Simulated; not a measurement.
# LaAu2, r2SCAN: a self-consistent calculation at fixed positions

Program: an electronic-structure code (development build), plane waves with its own PAW datasets. The cell is a known structure type with other elements put in, at an estimated volume. It was generated, and needn't be a real material.

## Input

Lengths are in Å, energies in eV and positions fractional. Keys for the starting density, mixing and convergence are left out.

```yaml
crystal:
  lattice:
    - [2.392739, 4.144342, 0.0]
    - [-2.392739, 4.144342, 0.0]
    - [0.0, 0.0, 3.448729]
  atoms:
    - { symbol: La, position: [0.0, 0.0, 0.0] }
    - { symbol: Au, position: [0.3333, 0.3334, 0.5] }
    - { symbol: Au, position: [0.6666, 0.6667, 0.5] }
kpoints:
  mp_grid: { grid: [4, 4, 5], shift: [0.0, 0.0, 0.0] }
magnetization:
  spin_polarized: false
scf:
  occupations: { method: cold, width: 0.0122 }
  lower_state_search: "off"
hamiltonian:
  pseudopotentials: { kind: paw }
  xc: r2scan
basis:
  ecutwfc: 500
```

## Result

- Free energy: -32594.2296 eV per cell, -10864.7432 eV per atom (its zero depends on the PAW datasets)
- Energy extrapolated to zero smearing: -32594.2295 eV per cell
- Valence electrons: 49
- k-points at the start of the run: 21
- Spin: not polarised

Electrons near each atom are the smooth valence density's integral over a sphere (radii in Å: La 1.40, Au 1.40). The spheres may overlap, only waves up to 11 Å⁻¹ are summed, and the values aren't ionic charges.

| Atom | Electrons |
|---|---|
| La 1 | 8.20 |
| Au 2 | 17.96 |
| Au 3 | 17.96 |

Long-wave Fourier components of the smooth valence density, as the integral over the cell of the density times exp(-iG·r), in electrons:

| h k l | d, Å | Re | Im |
|---|---|---|---|
| 0 1 0 | 4.144 | -8.50 | 0.00 |
| 1 0 0 | 4.144 | -8.50 | 0.00 |
| 1 1 0 | 4.144 | -8.49 | 0.00 |
| 0 0 1 | 3.449 | -21.4 | 0.00 |
| 0 1 1 | 2.651 | 13.5 | 0.00 |
| 0 1 -1 | 2.651 | 13.5 | 0.00 |
| 1 0 1 | 2.651 | 13.5 | 0.00 |
| 1 0 -1 | 2.651 | 13.5 | 0.00 |
| 1 1 1 | 2.651 | 13.5 | 0.00 |
| 1 1 -1 | 2.651 | 13.5 | 0.00 |
| 1 -1 0 | 2.393 | 20.8 | 0.01 |
| 1 2 0 | 2.393 | 20.8 | -0.01 |
| 2 1 0 | 2.393 | 20.8 | 0.01 |
| 0 2 0 | 2.072 | -5.93 | 0.00 |

This state isn't known to be the ground state.
